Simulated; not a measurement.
# TbGeS4Li2, PBE: a self-consistent calculation at fixed positions

Program: an electronic-structure code (development build), plane waves with its own PAW datasets. The cell is a known structure type with other elements put in, at an estimated volume. It was generated, and needn't be a real material.

## Input

Lengths are in Å, energies in eV and positions fractional. Keys for the starting density, mixing and convergence are left out.

```yaml
crystal:
  lattice:
    - [-3.209411, 3.209411, 3.77399]
    - [3.209411, -3.209411, 3.77399]
    - [3.209411, 3.209411, -3.77399]
  atoms:
    - { symbol: Tb, position: [0.0, 0.0, 0.0] }
    - { symbol: Ge, position: [0.5, 0.5, 0.0] }
    - { symbol: S, position: [0.46722, 0.46722, 0.60724] }
    - { symbol: S, position: [0.53278, 0.14002, 0.0] }
    - { symbol: S, position: [0.85998, 0.85998, 0.39276] }
    - { symbol: S, position: [0.14002, 0.53278, 0.0] }
    - { symbol: Li, position: [0.75, 0.25, 0.5] }
    - { symbol: Li, position: [0.25, 0.75, 0.5] }
kpoints:
  mp_grid: { grid: [4, 4, 4], shift: [0.5, 0.5, 0.5] }
magnetization:
  spin_polarized: true
  magnetic_field: -38.51
scf:
  occupations: { method: fermi_dirac }
hamiltonian:
  pseudopotentials: { kind: paw }
  xc: pbe
basis:
  ecutwfc: 420
```

## Result

- Free energy: -18265.4152 eV per cell, -2283.1769 eV per atom (its zero depends on the PAW datasets)
- Energy extrapolated to zero smearing: -18265.2956 eV per cell
- Valence electrons: 63
- k-points at the start of the run: 32 (the crystal's symmetry wasn't imposed)
- Spin: collinear
- Total spin moment of the cell: about -5.4 μB

Electrons near each atom are the smooth valence density's integral over a sphere (radii in Å: Tb 1.40, Ge 1.40, S 1.32, Li 1.40). The spheres may overlap, only waves up to 11 Å⁻¹ are summed, and the values aren't ionic charges. The spin moments are the program's own, from other spheres that don't overlap.

| Atom | Electrons | Spin moment, μB |
|---|---|---|
| Tb 1 | 16.69 | -5.41 |
| Ge 2 | 13.65 | 0.01 |
| S 3 | 5.48 | 0.01 |
| S 4 | 5.48 | 0.01 |
| S 5 | 5.48 | 0.01 |
| S 6 | 5.48 | 0.01 |
| Li 7 | 2.96 | 0.00 |
| Li 8 | 2.96 | 0.00 |

Long-wave Fourier components of the smooth valence density, as its integral over the cell times exp(-iG·r), in electrons:

| h k l | d, Å | Re | Im |
|---|---|---|---|
| 0 1 0 | 4.890 | 0.35 | 0.01 |
| 0 1 -1 | 4.890 | 0.35 | 0.00 |
| 1 0 0 | 4.890 | 0.35 | 0.01 |
| 1 0 -1 | 4.890 | 0.35 | 0.00 |
| 0 0 1 | 4.539 | 23.5 | 0.00 |
| 1 -1 0 | 4.539 | 23.5 | 0.00 |
| 1 1 -1 | 3.774 | 13.1 | 0.01 |
| 1 -1 1 | 3.209 | 16.7 | 0.00 |
| 1 -1 -1 | 3.209 | 16.7 | 0.00 |
| 0 2 -1 | 2.902 | 23.9 | -7.98 |
| 1 1 0 | 2.902 | 23.9 | 8.00 |
| 1 1 -2 | 2.902 | 23.9 | 8.00 |
| 2 0 -1 | 2.902 | 23.9 | -7.98 |
| 0 1 1 | 2.683 | 2.85 | -4.41 |

This state isn't known to be the ground state. An open f shell has many self-consistent states, and a run often ends in a higher one.
